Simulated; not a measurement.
# F16V4, PBE: a self-consistent calculation at fixed positions

Program: an electronic-structure code (development build), plane waves with its own PAW datasets. The cell is a slab in vacuum. It was generated, and needn't be a real material.

## Input

Lengths are in Å, energies in eV and positions fractional. Keys for the starting density, mixing and convergence are left out.

```yaml
crystal:
  lattice:
    - [5.331528, 0.0, 0.0]
    - [0.14185, -9.384904, 0.0]
    - [0.0, 0.0, 13.420514]
  atoms:
    - { symbol: F, position: [0.412046, 0.781263, 0.047805] }
    - { symbol: F, position: [0.421143, 0.285934, 0.257273] }
    - { symbol: F, position: [0.913084, 0.732164, 0.149769] }
    - { symbol: F, position: [0.896069, 0.2229, 0.346175] }
    - { symbol: F, position: [0.572554, 0.475052, 0.056154] }
    - { symbol: F, position: [0.578089, 0.966745, 0.240466] }
    - { symbol: F, position: [0.053094, 0.032383, 0.158296] }
    - { symbol: F, position: [0.076624, 0.529126, 0.357858] }
    - { symbol: V, position: [0.988762, 0.130292, 0.050861] }
    - { symbol: V, position: [0.976448, 0.626783, 0.252323] }
    - { symbol: V, position: [0.486011, 0.377462, 0.152419] }
    - { symbol: V, position: [0.501698, 0.873098, 0.359809] }
    - { symbol: F, position: [0.305055, 0.245662, 0.070511] }
    - { symbol: F, position: [0.285444, 0.753953, 0.270544] }
    - { symbol: F, position: [0.785063, 0.254612, 0.123931] }
    - { symbol: F, position: [0.785557, 0.751772, 0.337909] }
    - { symbol: F, position: [0.680502, 0.993862, 0.027898] }
    - { symbol: F, position: [0.67941, 0.5057, 0.235827] }
    - { symbol: F, position: [0.193529, 0.499652, 0.17428] }
    - { symbol: F, position: [0.177009, 0.016099, 0.375396] }
kpoints:
  mp_grid: { grid: [4, 2, 1], shift: [0.5, 0.5, 0.0] }
magnetization:
  spin_polarized: false
scf:
  occupations: { method: fermi_dirac }
  lower_state_search: "off"
hamiltonian:
  pseudopotentials: { kind: paw }
  xc: pbe
basis:
  ecutwfc: 420
```

## Result

- Free energy: -24580.0137 eV per cell, -1229.0007 eV per atom (its zero depends on the PAW datasets)
- Energy extrapolated to zero smearing: -24579.5171 eV per cell
- Valence electrons: 164
- k-points at the start of the run: 4
- Spin: not polarised

Electrons near each atom are the smooth valence density's integral over a sphere (radii in Å: F 0.96, V 1.40). The spheres may overlap, only waves up to 11 Å⁻¹ are summed, and the values aren't ionic charges.

| Atom | Electrons |
|---|---|
| F 1 | 6.44 |
| F 2 | 6.69 |
| F 3 | 6.66 |
| F 4 | 6.44 |
| F 5 | 6.74 |
| F 6 | 6.57 |
| F 7 | 6.62 |
| F 8 | 6.66 |
| V 9 | 12.58 |
| V 10 | 13.55 |
| V 11 | 14.29 |
| V 12 | 12.13 |
| F 13 | 6.71 |
| F 14 | 6.66 |
| F 15 | 6.72 |
| F 16 | 6.74 |
| F 17 | 6.53 |
| F 18 | 6.71 |
| F 19 | 6.72 |
| F 20 | 6.53 |

Long-wave Fourier components of the smooth valence density, as its integral over the cell times exp(-iG·r), in electrons:

| h k l | d, Å | Re | Im |
|---|---|---|---|
| 0 0 1 | 13.421 | 36.1 | -117 |
| 0 1 0 | 9.385 | -0.07 | 0.19 |
| 0 1 1 | 7.691 | 4.09 | -11.2 |
| 0 1 -1 | 7.691 | -7.94 | -28.8 |
| 0 0 2 | 6.710 | -28.9 | -20.4 |
| 0 1 2 | 5.458 | -3.52 | -3.19 |
| 0 1 -2 | 5.458 | 44.6 | -29.1 |
| 1 0 0 | 5.331 | -1.54 | 3.10 |
| 1 0 1 | 4.954 | -5.25 | 3.46 |
| 1 0 -1 | 4.954 | -7.46 | 5.58 |
| 0 2 0 | 4.692 | -1.16 | 0.69 |
| 1 1 0 | 4.666 | 0.38 | 1.28 |
| 1 -1 0 | 4.606 | 2.55 | 1.49 |
| 0 0 3 | 4.473 | 19.7 | -17.1 |

This state isn't known to be the ground state.
